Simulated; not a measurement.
# C4Ag2Mo, a composed functional: a self-consistent calculation at fixed positions

Program: an electronic-structure code (development build), plane waves with its own PAW datasets. The cell is a known structure type with other elements put in, then strained and with its atoms displaced. It was generated, and needn't be a real material.

## Input

Lengths are in Å, energies in eV and positions fractional. Keys for the starting density, mixing and convergence are left out.

```yaml
crystal:
  lattice:
    - [-0.029462, -0.039494, 3.223946]
    - [3.512942, 0.037595, -0.030883]
    - [1.847521, 7.027509, -1.711459]
  atoms:
    - { symbol: C, position: [0.936766, 0.563049, 0.891683] }
    - { symbol: C, position: [0.084512, 0.438142, 0.114375] }
    - { symbol: C, position: [0.355207, 0.645951, 0.737633] }
    - { symbol: C, position: [0.60737, 0.372814, 0.244522] }
    - { symbol: Ag, position: [0.189265, 0.837595, 0.356561] }
    - { symbol: Ag, position: [0.812978, 0.156852, 0.630465] }
    - { symbol: Mo, position: [0.484884, 0.99195, 0.002316] }
kpoints:
  mp_grid: { grid: [6, 5, 3], shift: [0.5, 0.0, 0.5] }
magnetization:
  spin_polarized: false
scf:
  occupations: { method: cold, width: 0.0662 }
  lower_state_search: "off"
hamiltonian:
  pseudopotentials: { kind: paw }
  xc: { exchange: slater, correlation: pbe }
basis:
  ecutwfc: 420
```

## Result

- Free energy: -20546.1909 eV per cell, -2935.1701 eV per atom (its zero depends on the PAW datasets)
- Energy extrapolated to zero smearing: -20546.1904 eV per cell
- Valence electrons: 68
- k-points at the start of the run: 45
- Spin: not polarised

Electrons near each atom are the smooth valence density's integral over a sphere (radii in Å: C 1.06, Ag 1.40, Mo 1.40). The spheres may overlap, only waves up to 11 Å⁻¹ are summed, and the values aren't ionic charges.

| Atom | Electrons |
|---|---|
| C 1 | 3.78 |
| C 2 | 3.89 |
| C 3 | 3.39 |
| C 4 | 3.54 |
| Ag 5 | 18.12 |
| Ag 6 | 18.08 |
| Mo 7 | 12.60 |

Long-wave Fourier components of the smooth valence density, as its integral over the cell times exp(-iG·r), in electrons:

| h k l | d, Å | Re | Im |
|---|---|---|---|
| 0 0 1 | 6.986 | -5.16 | -1.22 |
| 0 0 2 | 3.493 | 0.40 | -1.21 |
| 0 1 1 | 3.423 | 8.06 | 0.92 |
| 0 1 0 | 3.389 | 15.4 | 0.89 |
| 1 0 -1 | 3.157 | 5.06 | -1.89 |
| 1 0 0 | 3.124 | 2.74 | -1.48 |
| 0 1 2 | 2.833 | -14.1 | -1.75 |
| 0 1 -1 | 2.776 | -15.2 | 0.63 |
| 1 0 -2 | 2.680 | -23.8 | 1.04 |
| 1 0 1 | 2.621 | -23.7 | -0.91 |
| 1 -1 -1 | 2.396 | 14.7 | -1.17 |
| 1 1 0 | 2.354 | 14.4 | -0.23 |
| 0 0 3 | 2.329 | 21.2 | 1.97 |
| 1 -1 -2 | 2.289 | -22.0 | 1.22 |

This state isn't known to be the ground state.
